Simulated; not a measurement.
# Br4O4Sc4, PBE: a self-consistent calculation at fixed positions

Program: an electronic-structure code (development build), plane waves with its own PAW datasets. The cell is a slab in vacuum. It was generated, and needn't be a real material.

## Input

Lengths are in Å, energies in eV and positions fractional. Keys for the starting density, mixing and convergence are left out.

```yaml
crystal:
  lattice:
    - [3.947918, 0.0, 0.0]
    - [0.260631, 9.058298, 0.0]
    - [0.0, 0.0, 20.4533995]
  atoms:
    - { symbol: Br, position: [0.213506, 0.190255, 0.46677171] }
    - { symbol: Br, position: [0.232543, 0.178846, 0.6270313] }
    - { symbol: Br, position: [0.772371, 0.864273, 0.37005155] }
    - { symbol: Br, position: [0.747178, 0.848659, 0.54643671] }
    - { symbol: O, position: [0.775962, 0.464684, 0.36978923] }
    - { symbol: O, position: [0.758779, 0.464668, 0.54029571] }
    - { symbol: O, position: [0.261288, 0.55197, 0.46029707] }
    - { symbol: O, position: [0.191592, 0.561639, 0.62499698] }
    - { symbol: Sc, position: [0.290607, 0.403992, 0.37766103] }
    - { symbol: Sc, position: [0.257834, 0.419488, 0.53556851] }
    - { symbol: Sc, position: [0.705565, 0.588827, 0.4736735] }
    - { symbol: Sc, position: [0.716819, 0.6198, 0.63021077] }
kpoints:
  mp_grid: { grid: [5, 2, 1], shift: [0.5, 0.5, 0.0] }
magnetization:
  spin_polarized: false
scf:
  occupations: { method: fermi_dirac }
hamiltonian:
  pseudopotentials: { kind: paw }
  xc: pbe
basis:
  ecutwfc: 420
efield:
  axis: 3
  dipole_correction: true
```

## Result

- Free energy: -21961.3176 eV per cell, -1830.1098 eV per atom (its zero depends on the PAW datasets)
- Energy extrapolated to zero smearing: -21961.2654 eV per cell
- Valence electrons: 96
- k-points at the start of the run: 5
- Spin: not polarised

Electrons near each atom are the smooth valence density's integral over a sphere (radii in Å: Br 1.40, O 0.95, Sc 1.40). The spheres may overlap, only waves up to 11 Å⁻¹ are summed, and the values aren't ionic charges.

| Atom | Electrons |
|---|---|
| Br 1 | 6.10 |
| Br 2 | 6.03 |
| Br 3 | 5.95 |
| Br 4 | 6.02 |
| O 5 | 5.63 |
| O 6 | 5.88 |
| O 7 | 5.85 |
| O 8 | 5.67 |
| Sc 9 | 9.68 |
| Sc 10 | 10.24 |
| Sc 11 | 10.71 |
| Sc 12 | 9.69 |

Long-wave Fourier components of the smooth valence density, as the integral over the cell of the density times exp(-iG·r), in electrons:

| h k l | d, Å | Re | Im |
|---|---|---|---|
| 0 0 1 | 20.453 | -79.1 | 1.31 |
| 0 0 2 | 10.227 | 39.5 | -2.13 |
| 0 1 0 | 9.058 | -41.9 | 1.42 |
| 0 1 1 | 8.282 | 32.3 | -1.22 |
| 0 1 -1 | 8.282 | 38.6 | -0.41 |
| 0 0 3 | 6.818 | -1.49 | 2.24 |
| 0 1 2 | 6.781 | -15.1 | -0.22 |
| 0 1 -2 | 6.781 | -24.6 | -0.80 |
| 0 1 3 | 5.447 | 0.41 | 1.71 |
| 0 1 -3 | 5.447 | 7.32 | 1.21 |
| 0 0 4 | 5.113 | -15.3 | -1.82 |
| 0 2 0 | 4.529 | 20.4 | -1.00 |
| 0 1 4 | 4.453 | 3.53 | -1.88 |
| 0 1 -4 | 4.453 | 5.07 | -0.70 |

This state isn't known to be the ground state.
